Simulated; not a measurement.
# Rh3Ta, PBE: a self-consistent calculation at fixed positions

Program: an electronic-structure code (development build), plane waves with its own PAW datasets. The cell matches entry 1537859 of the Crystallography Open Database, at 0.982 times its volume per atom.

## Input

Lengths are in Å, energies in eV and positions fractional. Keys for the starting density, mixing and convergence are left out.

```yaml
crystal:
  lattice:
    - [3.836685, 0.0, 0.0]
    - [0.0, 3.836685, 0.0]
    - [0.0, 0.0, 3.836685]
  atoms:
    - { symbol: Rh, position: [0.0, 0.5, 0.5] }
    - { symbol: Rh, position: [0.5, 0.0, 0.5] }
    - { symbol: Rh, position: [0.5, 0.5, 0.0] }
    - { symbol: Ta, position: [0.0, 0.0, 0.0] }
kpoints:
  mp_grid: { grid: [5, 5, 5], shift: [0.5, 0.5, 0.5] }
magnetization:
  spin_polarized: false
scf:
  occupations: { method: fermi_dirac }
  lower_state_search: "off"
hamiltonian:
  pseudopotentials: { kind: paw }
  xc: pbe
basis:
  ecutwfc: 420
```

## Result

- Free energy: -29143.2838 eV per cell, -7285.8210 eV per atom (its zero depends on the PAW datasets)
- Energy extrapolated to zero smearing: -29143.2438 eV per cell
- Valence electrons: 64
- k-points at the start of the run: 10
- Spin: not polarised

Electrons near each atom are the smooth valence density's integral over a sphere (radii in Å: Rh 1.40, Ta 1.40). The spheres may overlap, only waves up to 11 Å⁻¹ are summed, and the values aren't ionic charges.

| Atom | Electrons |
|---|---|
| Rh 1 | 16.60 |
| Rh 2 | 16.60 |
| Rh 3 | 16.60 |
| Ta 4 | 11.38 |

Long-wave Fourier components of the smooth valence density, as its integral over the cell times exp(-iG·r), in electrons:

| h k l | d, Å | Re | Im |
|---|---|---|---|
| 0 0 1 | 3.837 | -4.37 | 0.00 |
| 0 1 0 | 3.837 | -4.37 | 0.00 |
| 1 0 0 | 3.837 | -4.37 | 0.00 |
| 0 1 1 | 2.713 | -4.02 | 0.00 |
| 0 1 -1 | 2.713 | -4.02 | 0.00 |
| 1 0 1 | 2.713 | -4.02 | 0.00 |
| 1 0 -1 | 2.713 | -4.02 | 0.00 |
| 1 1 0 | 2.713 | -4.02 | 0.00 |
| 1 -1 0 | 2.713 | -4.02 | 0.00 |
| 1 1 1 | 2.215 | 27.2 | 0.00 |
| 1 1 -1 | 2.215 | 27.2 | 0.00 |
| 1 -1 1 | 2.215 | 27.2 | 0.00 |
| 1 -1 -1 | 2.215 | 27.2 | 0.00 |
| 0 0 2 | 1.918 | 21.7 | 0.00 |

This state isn't known to be the ground state.
